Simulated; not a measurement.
# Ru8Sc4, PBE: a self-consistent calculation at fixed positions

Program: an electronic-structure code (development build), plane waves with its own PAW datasets. The cell is a known structure type with other elements put in, then strained and with its atoms displaced. It was generated, and needn't be a real material.

## Input

Lengths are in Å, energies in eV and positions fractional. Keys for the starting density, mixing and convergence are left out.

```yaml
crystal:
  lattice:
    - [5.257222, 0.033788, -0.129777]
    - [-2.59935, 4.639786, 0.080286]
    - [-0.211543, 0.028981, 8.620059]
  atoms:
    - { symbol: Ru, position: [0.987027, 0.989846, 0.995554] }
    - { symbol: Ru, position: [0.996436, 0.007231, 0.506963] }
    - { symbol: Sc, position: [0.307529, 0.662978, 0.061727] }
    - { symbol: Sc, position: [0.666587, 0.334171, 0.557479] }
    - { symbol: Sc, position: [0.340834, 0.668509, 0.442845] }
    - { symbol: Sc, position: [0.67168, 0.333957, 0.93343] }
    - { symbol: Ru, position: [0.826002, 0.669568, 0.253765] }
    - { symbol: Ru, position: [0.175764, 0.839318, 0.737356] }
    - { symbol: Ru, position: [0.331545, 0.170069, 0.259625] }
    - { symbol: Ru, position: [0.162114, 0.33481, 0.755735] }
    - { symbol: Ru, position: [0.850211, 0.167646, 0.243804] }
    - { symbol: Ru, position: [0.663506, 0.83973, 0.752768] }
kpoints:
  mp_grid: { grid: [4, 4, 2], shift: [0.5, 0.0, 0.0] }
magnetization:
  spin_polarized: false
scf:
  occupations: { method: fermi_dirac }
  lower_state_search: "off"
hamiltonian:
  pseudopotentials: { kind: paw }
  xc: pbe
basis:
  ecutwfc: 420
```

## Result

- Free energy: -55576.4035 eV per cell, -4631.3670 eV per atom (its zero depends on the PAW datasets)
- Energy extrapolated to zero smearing: -55576.1652 eV per cell
- Valence electrons: 172
- k-points at the start of the run: 16
- Spin: not polarised

Electrons near each atom are the smooth valence density's integral over a sphere (radii in Å: Ru 1.40, Sc 1.40). The spheres may overlap, only waves up to 11 Å⁻¹ are summed, and the values aren't ionic charges.

| Atom | Electrons |
|---|---|
| Ru 1 | 15.20 |
| Ru 2 | 15.24 |
| Sc 3 | 9.45 |
| Sc 4 | 9.48 |
| Sc 5 | 9.47 |
| Sc 6 | 9.46 |
| Ru 7 | 15.15 |
| Ru 8 | 15.23 |
| Ru 9 | 15.16 |
| Ru 10 | 15.20 |
| Ru 11 | 15.21 |
| Ru 12 | 15.23 |

Long-wave Fourier components of the smooth valence density, as its integral over the cell times exp(-iG·r), in electrons:

| h k l | d, Å | Re | Im |
|---|---|---|---|
| 0 0 1 | 8.612 | -1.38 | 1.36 |
| 0 1 0 | 4.656 | 22.0 | -0.30 |
| 1 0 0 | 4.600 | 22.8 | 0.26 |
| 1 -1 0 | 4.550 | 21.4 | 2.62 |
| 0 0 2 | 4.306 | -25.8 | 0.42 |
| 1 0 -1 | 4.126 | -8.39 | 2.22 |
| 0 1 1 | 4.108 | -11.0 | 1.79 |
| 1 -1 -1 | 4.102 | 9.49 | 3.93 |
| 0 1 -1 | 4.084 | 9.59 | -1.31 |
| 1 0 1 | 3.993 | 11.9 | 0.74 |
| 1 -1 1 | 3.948 | -11.4 | -0.76 |
| 1 0 -2 | 3.208 | 2.18 | 3.74 |
| 1 -1 -2 | 3.202 | -0.68 | -3.48 |
| 0 1 2 | 3.173 | 2.35 | -0.52 |

This state isn't known to be the ground state.
